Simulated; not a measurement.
# WCu2S4, PBE: a self-consistent calculation at fixed positions

Program: an electronic-structure code (development build), plane waves with its own PAW datasets. The cell matches entry 7117863 of the Crystallography Open Database, at 0.979 times its volume per atom.

## Input

Lengths are in Å, energies in eV and positions fractional. Keys for the starting density, mixing and convergence are left out.

```yaml
crystal:
  lattice:
    - [0.0, 5.40669, 0.0]
    - [5.40669, 0.0, 0.0]
    - [2.703345, 2.703345, -4.99959]
  atoms:
    - { symbol: W, position: [0.0, 0.0, 0.0] }
    - { symbol: Cu, position: [0.0, 0.5, 0.0] }
    - { symbol: Cu, position: [0.5, 0.0, 0.0] }
    - { symbol: S, position: [0.357, 0.357, 0.7622] }
    - { symbol: S, position: [0.643, 0.1192, 0.2378] }
    - { symbol: S, position: [0.8808, 0.8808, 0.7622] }
    - { symbol: S, position: [0.1192, 0.643, 0.2378] }
kpoints:
  mp_grid: { grid: [4, 4, 4], shift: [0.0, 0.0, 0.0] }
magnetization:
  spin_polarized: false
scf:
  occupations: { method: fermi_dirac }
  lower_state_search: "off"
hamiltonian:
  pseudopotentials: { kind: paw }
  xc: pbe
basis:
  ecutwfc: 420
```

## Result

- Free energy: -27246.1828 eV per cell, -3892.3118 eV per atom (its zero depends on the PAW datasets)
- Energy extrapolated to zero smearing: -27246.1826 eV per cell
- Valence electrons: 76
- k-points at the start of the run: 13
- Spin: not polarised

Electrons near each atom are the smooth valence density's integral over a sphere (radii in Å: W 1.40, Cu 1.40, S 1.32). The spheres may overlap, only waves up to 11 Å⁻¹ are summed, and the values aren't ionic charges.

| Atom | Electrons |
|---|---|
| W 1 | 13.22 |
| Cu 2 | 19.03 |
| Cu 3 | 19.03 |
| S 4 | 5.60 |
| S 5 | 5.60 |
| S 6 | 5.60 |
| S 7 | 5.60 |

Long-wave Fourier components of the smooth valence density, as its integral over the cell times exp(-iG·r), in electrons:

| h k l | d, Å | Re | Im |
|---|---|---|---|
| 0 0 1 | 5.000 | 46.2 | 0.00 |
| 0 1 0 | 4.756 | 11.4 | 0.00 |
| 0 1 1 | 4.756 | 11.4 | 0.00 |
| 1 0 0 | 4.756 | 11.4 | 0.00 |
| 1 0 1 | 4.756 | 11.4 | 0.00 |
| 1 1 1 | 3.823 | -22.6 | 0.00 |
| 1 -1 0 | 3.823 | -22.6 | 0.00 |
| 1 1 0 | 3.037 | -21.8 | 10.6 |
| 1 1 2 | 3.037 | -21.8 | -10.6 |
| 1 -1 1 | 3.037 | -21.8 | 10.6 |
| 1 -1 -1 | 3.037 | -21.8 | -10.6 |
| 0 1 2 | 2.837 | 6.35 | 0.00 |
| 0 1 -1 | 2.837 | 6.35 | 0.00 |
| 1 0 2 | 2.837 | 6.35 | 0.00 |

This state isn't known to be the ground state.
